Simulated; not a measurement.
# Ni4CeCd, r2SCAN: a self-consistent calculation at fixed positions

Program: an electronic-structure code (development build), plane waves with its own PAW datasets. The cell is strained, with displaced atoms. It was generated, and needn't be a real material.

## Input

Lengths are in Å, energies in eV and positions fractional. Keys for the starting density, mixing and convergence are left out.

```yaml
crystal:
  lattice:
    - [-0.20141, 3.637462, 3.53979]
    - [3.541046, -0.101746, 3.440126]
    - [3.372274, 3.369028, 0.067025]
  atoms:
    - { symbol: Ni, position: [0.633302, 0.574813, 0.651687] }
    - { symbol: Ni, position: [0.165967, 0.60387, 0.636139] }
    - { symbol: Ni, position: [0.62874, 0.603505, 0.12498] }
    - { symbol: Ni, position: [0.634273, 0.095227, 0.622079] }
    - { symbol: Ce, position: [0.278207, 0.276292, 0.193222] }
    - { symbol: Cd, position: [0.006172, 0.009827, 0.981793] }
kpoints:
  mp_grid: { grid: [4, 5, 5], shift: [0.0, 0.0, 0.5] }
magnetization:
  spin_polarized: false
scf:
  occupations: { method: fermi_dirac }
  lower_state_search: standard
hamiltonian:
  pseudopotentials: { kind: paw }
  xc: r2scan
basis:
  ecutwfc: 500
```

## Result

- Free energy: -38240.2518 eV per cell, -6373.3753 eV per atom (its zero depends on the PAW datasets)
- Energy extrapolated to zero smearing: -38240.1907 eV per cell
- Valence electrons: 104
- k-points at the start of the run: 51
- Spin: not polarised

Electrons near each atom are the smooth valence density's integral over a sphere (radii in Å: Ni 1.38, Ce 1.40, Cd 1.40). The spheres may overlap, only waves up to 11 Å⁻¹ are summed, and the values aren't ionic charges.

| Atom | Electrons |
|---|---|
| Ni 1 | 17.99 |
| Ni 2 | 17.88 |
| Ni 3 | 17.91 |
| Ni 4 | 17.81 |
| Ce 5 | 9.63 |
| Cd 6 | 18.92 |

Long-wave Fourier components of the smooth valence density, as its integral over the cell times exp(-iG·r), in electrons:

| h k l | d, Å | Re | Im |
|---|---|---|---|
| 1 0 0 | 4.280 | -8.83 | 13.3 |
| 0 1 0 | 4.121 | -10.8 | 9.09 |
| 1 1 1 | 3.974 | -5.97 | -14.0 |
| 0 0 1 | 3.873 | -1.12 | 19.2 |
| 0 1 1 | 3.543 | 7.21 | -0.58 |
| 1 0 1 | 3.537 | 10.4 | -0.36 |
| 1 1 0 | 3.454 | 14.7 | 0.81 |
| 1 -1 0 | 2.644 | 16.1 | 1.61 |
| 2 1 1 | 2.531 | 16.1 | 6.28 |
| 1 0 -1 | 2.480 | 14.1 | -0.25 |
| 1 2 1 | 2.466 | 15.8 | -7.68 |
| 0 1 -1 | 2.415 | 12.2 | 1.02 |
| 1 1 2 | 2.383 | 13.1 | 0.77 |
| 2 0 1 | 2.223 | 31.9 | 9.96 |

This state isn't known to be the ground state.
